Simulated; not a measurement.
# LiSrSe2H2, B3LYP: a self-consistent calculation at fixed positions

Program: an electronic-structure code (development build), plane waves with its own PAW datasets. The cell is a crystal's, with a point defect. It was generated, and needn't be a real material.

## Input

Lengths are in Å, energies in eV and positions fractional. Keys for the starting density, mixing and convergence are left out.

```yaml
crystal:
  lattice:
    - [-6.981391, -0.020049, 0.007872]
    - [-0.012674, -3.160761, 3.134777]
    - [0.005622, 3.195056, 3.169716]
  atoms:
    - { symbol: Li, position: [0.496268, 0.48218, 0.505875] }
    - { symbol: Sr, position: [0.006486, 0.503037, 0.49236] }
    - { symbol: Se, position: [0.257479, 0.480044, 0.017519] }
    - { symbol: Se, position: [0.722925, 0.026017, 0.486333] }
    - { symbol: H, position: [0.765325, 0.968013, 0.151843] }
    - { symbol: H, position: [0.263483, 0.151622, 0.019863] }
kpoints:
  mp_grid: { grid: [2, 3, 2], shift: [0, 0, 0] }
magnetization:
  spin_polarized: false
scf:
  occupations: { method: cold, width: 0.0465 }
hamiltonian:
  pseudopotentials: { kind: paw }
  xc: b3lyp
total_charge: -1
basis:
  ecutwfc: 420
```

## Result

The hybrid ran on the mesh above. Its free energy and density were then corrected to a 3×4×4 mesh, by adding the change that a BLYP run showed between the two meshes.

- Free energy: -14748.5383 eV per cell, -2458.0897 eV per atom (its zero depends on the PAW datasets)
- Valence electrons: 48
- k-points at the start of the run: 8
- Spin: not polarised

Electrons near each atom are the smooth valence density's integral over a sphere (radii in Å: Li 1.40, Sr 1.40, Se 1.40, H 0.66). The spheres may overlap, only waves up to 11 Å⁻¹ are summed, and the values aren't ionic charges.

| Atom | Electrons |
|---|---|
| Li 1 | 2.55 |
| Sr 2 | 8.18 |
| Se 3 | 15.39 |
| Se 4 | 15.28 |
| H 5 | 0.67 |
| H 6 | 0.72 |

Long-wave Fourier components of the smooth valence density, as its integral over the cell times exp(-iG·r), in electrons:

| h k l | d, Å | Re | Im |
|---|---|---|---|
| 1 0 0 | 6.981 | 2.52 | -0.58 |
| 0 0 1 | 4.500 | -7.54 | -3.57 |
| 0 1 0 | 4.452 | -7.49 | -4.37 |
| 1 0 -1 | 3.787 | -2.44 | -24.4 |
| 1 0 1 | 3.778 | -2.18 | -24.7 |
| 1 1 0 | 3.763 | -5.52 | 25.8 |
| 1 -1 0 | 3.744 | -4.99 | 24.0 |
| 2 0 0 | 3.491 | -17.3 | -2.98 |
| 0 1 -1 | 3.178 | -14.6 | 0.24 |
| 0 1 1 | 3.152 | -15.1 | -0.03 |
| 1 1 -1 | 2.898 | -1.31 | -0.98 |
| 1 -1 1 | 2.886 | 11.1 | 0.63 |
| 1 1 1 | 2.875 | 3.82 | 0.03 |
| 1 -1 -1 | 2.870 | 6.07 | 0.22 |

This state isn't known to be the ground state.
